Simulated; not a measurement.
# Zn2P2Ca, a composed functional: a self-consistent calculation at fixed positions

Program: an electronic-structure code (development build), plane waves with its own PAW datasets. The cell is strained, with displaced atoms. It was generated, and needn't be a real material.

## Input

Lengths are in Å, energies in eV and positions fractional. Keys for the starting density, mixing and convergence are left out.

```yaml
crystal:
  lattice:
    - [1.954248, 3.465629, 0.02959]
    - [-2.038835, 3.514465, 0.017689]
    - [0.020146, 0.046211, 6.78303]
  atoms:
    - { symbol: Zn, position: [0.354125, 0.31923, 0.635562] }
    - { symbol: Zn, position: [0.654158, 0.688886, 0.376784] }
    - { symbol: P, position: [0.336168, 0.329759, 0.260465] }
    - { symbol: P, position: [0.661902, 0.673923, 0.750128] }
    - { symbol: Ca, position: [0.984203, 0.009393, 0.99264] }
kpoints:
  mp_grid: { grid: [5, 5, 3], shift: [0.5, 0.0, 0.5] }
magnetization:
  spin_polarized: false
scf:
  occupations: { method: fermi_dirac }
  lower_state_search: "off"
hamiltonian:
  pseudopotentials: { kind: paw }
  xc: { exchange: pbe, correlation: pbe }
basis:
  ecutwfc: 420
```

## Result

- Free energy: -9969.7864 eV per cell, -1993.9573 eV per atom (its zero depends on the PAW datasets)
- Energy extrapolated to zero smearing: -9969.7861 eV per cell
- Valence electrons: 44
- k-points at the start of the run: 38
- Spin: not polarised

Electrons near each atom are the smooth valence density's integral over a sphere (radii in Å: Zn 1.40, P 1.39, Ca 1.40). The spheres may overlap, only waves up to 11 Å⁻¹ are summed, and the values aren't ionic charges.

| Atom | Electrons |
|---|---|
| Zn 1 | 11.34 |
| Zn 2 | 11.33 |
| P 3 | 4.64 |
| P 4 | 4.69 |
| Ca 5 | 8.51 |

Long-wave Fourier components of the smooth valence density, as its integral over the cell times exp(-iG·r), in electrons:

| h k l | d, Å | Re | Im |
|---|---|---|---|
| 0 0 1 | 6.782 | -6.78 | 0.97 |
| 0 1 0 | 3.502 | -3.24 | -0.16 |
| 1 1 0 | 3.489 | -5.40 | 0.73 |
| 1 0 0 | 3.429 | -6.85 | 0.89 |
| 0 0 2 | 3.391 | 0.52 | 0.98 |
| 1 1 1 | 3.120 | 4.52 | 0.79 |
| 0 1 1 | 3.114 | 18.4 | -0.96 |
| 0 1 -1 | 3.110 | 2.55 | -0.61 |
| 1 1 -1 | 3.085 | 19.1 | -0.34 |
| 1 0 1 | 3.075 | 19.3 | -0.17 |
| 1 0 -1 | 3.046 | 5.79 | 0.40 |
| 1 1 2 | 2.449 | 18.6 | -1.15 |
| 0 1 2 | 2.438 | -7.55 | 1.44 |
| 0 1 -2 | 2.434 | 19.3 | 0.06 |

This state isn't known to be the ground state.
